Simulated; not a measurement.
# Al3Li2Si2As, PBE: a self-consistent calculation at fixed positions

Program: an electronic-structure code (development build), plane waves with its own PAW datasets. The cell is a stack of two films. It was generated, and needn't be a real material.

## Input

Lengths are in Å, energies in eV and positions fractional. Keys for the starting density, mixing and convergence are left out.

```yaml
crystal:
  lattice:
    - [4.260057, -0.095033, 0.042096]
    - [2.047727, 3.522468, 0.00234]
    - [0.105736, -0.054259, 10.722178]
  atoms:
    - { symbol: Al, position: [0.009659, 0.479687, 0.21839] }
    - { symbol: Al, position: [0.327521, 0.819055, 0.541244] }
    - { symbol: Li, position: [0.32139, 0.833762, 0.040085] }
    - { symbol: Li, position: [0.654669, 0.174982, 0.38697] }
    - { symbol: Si, position: [0.296264, 0.836739, 0.291802] }
    - { symbol: Si, position: [0.636568, 0.178784, 0.640281] }
    - { symbol: Al, position: [0.158927, 0.986846, 0.799479] }
    - { symbol: As, position: [0.51194, 0.321204, 0.873179] }
kpoints:
  mp_grid: { grid: [5, 5, 2], shift: [0.0, 0.0, 0.0] }
magnetization:
  spin_polarized: false
scf:
  occupations: { method: cold, width: 0.1669 }
  lower_state_search: "off"
hamiltonian:
  pseudopotentials: { kind: paw }
  xc: pbe
basis:
  ecutwfc: 420
```

## Result

- Free energy: -8149.5114 eV per cell, -1018.6889 eV per atom (its zero depends on the PAW datasets)
- Energy extrapolated to zero smearing: -8149.5084 eV per cell
- Valence electrons: 38
- k-points at the start of the run: 26
- Spin: not polarised

Electrons near each atom are the smooth valence density's integral over a sphere (radii in Å: Al 1.40, Li 1.40, Si 1.40, As 1.40). The spheres may overlap, only waves up to 11 Å⁻¹ are summed, and the values aren't ionic charges.

| Atom | Electrons |
|---|---|
| Al 1 | 2.04 |
| Al 2 | 2.01 |
| Li 3 | 2.62 |
| Li 4 | 2.82 |
| Si 5 | 3.39 |
| Si 6 | 3.28 |
| Al 7 | 2.09 |
| As 8 | 14.15 |

Long-wave Fourier components of the smooth valence density, as its integral over the cell times exp(-iG·r), in electrons:

| h k l | d, Å | Re | Im |
|---|---|---|---|
| 0 0 1 | 10.720 | 6.19 | 7.63 |
| 0 0 2 | 5.360 | -2.22 | 12.3 |
| 1 0 0 | 3.730 | -14.0 | -1.44 |
| 1 1 0 | 3.584 | 9.59 | 8.60 |
| 0 0 3 | 3.573 | -4.75 | 7.39 |
| 0 1 0 | 3.567 | -1.07 | -9.39 |
| 1 0 1 | 3.547 | -7.81 | -10.1 |
| 1 0 -1 | 3.499 | -4.63 | 5.50 |
| 1 1 1 | 3.411 | -4.42 | 7.35 |
| 0 1 -1 | 3.394 | -12.0 | -1.16 |
| 1 1 -1 | 3.388 | 10.4 | -0.20 |
| 0 1 1 | 3.375 | 4.25 | -6.95 |
| 1 0 2 | 3.094 | -2.83 | -10.6 |
| 1 0 -2 | 3.030 | 0.59 | 9.70 |

This state isn't known to be the ground state.
